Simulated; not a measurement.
# Mo3Pb, PBE: a self-consistent calculation at fixed positions

Program: an electronic-structure code (development build), plane waves with its own PAW datasets. The cell is a known structure type with other elements put in, then strained and with its atoms displaced. It was generated, and needn't be a real material.

## Input

Lengths are in Å, energies in eV and positions fractional. Keys for the starting density, mixing and convergence are left out.

```yaml
crystal:
  lattice:
    - [4.311761, -0.018139, -0.047217]
    - [-0.018139, 4.307172, 0.018346]
    - [-0.047217, 0.018346, 4.233273]
  atoms:
    - { symbol: Mo, position: [0.916653, 0.539773, 0.525012] }
    - { symbol: Mo, position: [0.581215, 0.064322, 0.515485] }
    - { symbol: Mo, position: [0.541619, 0.45943, 0.969341] }
    - { symbol: Pb, position: [0.080932, 0.951396, 0.95775] }
kpoints:
  mp_grid: { grid: [4, 4, 4], shift: [0.5, 0.5, 0.5] }
magnetization:
  spin_polarized: false
scf:
  occupations: { method: fermi_dirac }
  lower_state_search: "off"
hamiltonian:
  pseudopotentials: { kind: paw }
  xc: pbe
basis:
  ecutwfc: 420
```

## Result

- Free energy: -26771.0087 eV per cell, -6692.7522 eV per atom (its zero depends on the PAW datasets)
- Energy extrapolated to zero smearing: -26770.9516 eV per cell
- Valence electrons: 56
- k-points at the start of the run: 32
- Spin: not polarised

Electrons near each atom are the smooth valence density's integral over a sphere (radii in Å: Mo 1.40, Pb 1.40). The spheres may overlap, only waves up to 11 Å⁻¹ are summed, and the values aren't ionic charges.

| Atom | Electrons |
|---|---|
| Mo 1 | 12.83 |
| Mo 2 | 12.74 |
| Mo 3 | 12.68 |
| Pb 4 | 12.30 |

Long-wave Fourier components of the smooth valence density, as its integral over the cell times exp(-iG·r), in electrons:

| h k l | d, Å | Re | Im |
|---|---|---|---|
| 1 0 0 | 4.311 | -1.28 | 8.08 |
| 0 1 0 | 4.307 | -0.94 | -1.12 |
| 0 0 1 | 4.232 | -0.68 | 7.21 |
| 1 -1 0 | 3.059 | -1.33 | -14.2 |
| 1 0 -1 | 3.054 | -0.44 | -10.1 |
| 1 1 0 | 3.034 | 3.04 | 2.50 |
| 0 1 1 | 3.032 | -0.27 | 1.31 |
| 0 1 -1 | 3.006 | 0.18 | 1.45 |
| 1 0 1 | 2.987 | -1.27 | -8.54 |
| 1 -1 -1 | 2.505 | 17.3 | -4.44 |
| 1 1 -1 | 2.477 | 21.0 | -5.75 |
| 1 1 1 | 2.455 | 20.9 | -2.95 |
| 1 -1 1 | 2.454 | 21.5 | -2.78 |
| 2 0 0 | 2.155 | 11.8 | -6.60 |

This state isn't known to be the ground state.
